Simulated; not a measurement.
# Os4Th2, PBE: a self-consistent calculation at fixed positions

Program: an electronic-structure code (development build), plane waves with its own PAW datasets. The cell is a known structure type with other elements put in, at an estimated volume. It was generated, and needn't be a real material.

## Input

Lengths are in Å, energies in eV and positions fractional. Keys for the starting density, mixing and convergence are left out.

```yaml
crystal:
  lattice:
    - [0.0, 3.881167, 3.881167]
    - [3.881167, 0.0, 3.881167]
    - [3.881167, 3.881167, 0.0]
  atoms:
    - { symbol: Os, position: [0.625, 0.625, 0.625] }
    - { symbol: Os, position: [0.125, 0.625, 0.625] }
    - { symbol: Os, position: [0.625, 0.625, 0.125] }
    - { symbol: Os, position: [0.625, 0.125, 0.625] }
    - { symbol: Th, position: [0.0, 0.0, 0.0] }
    - { symbol: Th, position: [0.25, 0.25, 0.25] }
kpoints:
  mp_grid: { grid: [4, 4, 4], shift: [0.0, 0.0, 0.0] }
magnetization:
  spin_polarized: false
scf:
  occupations: { method: fermi_dirac }
  lower_state_search: "off"
hamiltonian:
  pseudopotentials: { kind: paw }
  xc: pbe
basis:
  ecutwfc: 420
```

## Result

- Free energy: -72007.0087 eV per cell, -12001.1681 eV per atom (its zero depends on the PAW datasets)
- Energy extrapolated to zero smearing: -72006.9181 eV per cell
- Valence electrons: 88
- k-points at the start of the run: 8
- Spin: not polarised

Electrons near each atom are the smooth valence density's integral over a sphere (radii in Å: Os 1.40, Th 1.40). The spheres may overlap, only waves up to 11 Å⁻¹ are summed, and the values aren't ionic charges.

| Atom | Electrons |
|---|---|
| Os 1 | 14.91 |
| Os 2 | 14.91 |
| Os 3 | 14.91 |
| Os 4 | 14.91 |
| Th 5 | 8.69 |
| Th 6 | 8.69 |

Long-wave Fourier components of the smooth valence density, as its integral over the cell times exp(-iG·r), in electrons:

| h k l | d, Å | Re | Im |
|---|---|---|---|
| 0 0 1 | 4.482 | -10.3 | 10.3 |
| 0 1 0 | 4.482 | -10.3 | 10.3 |
| 1 0 0 | 4.482 | -10.3 | 10.3 |
| 1 1 1 | 4.482 | -10.3 | -10.3 |
| 0 1 -1 | 2.744 | 6.09 | 0.00 |
| 1 0 -1 | 2.744 | 6.09 | 0.00 |
| 1 1 2 | 2.744 | 6.09 | 0.00 |
| 1 2 1 | 2.744 | 6.09 | 0.00 |
| 1 -1 0 | 2.744 | 6.09 | 0.00 |
| 2 1 1 | 2.744 | 6.09 | 0.00 |
| 0 1 2 | 2.340 | 11.4 | 11.4 |
| 0 2 1 | 2.340 | 11.4 | 11.4 |
| 1 0 2 | 2.340 | 11.4 | 11.4 |
| 1 1 -1 | 2.340 | 11.4 | -11.4 |

This state isn't known to be the ground state.
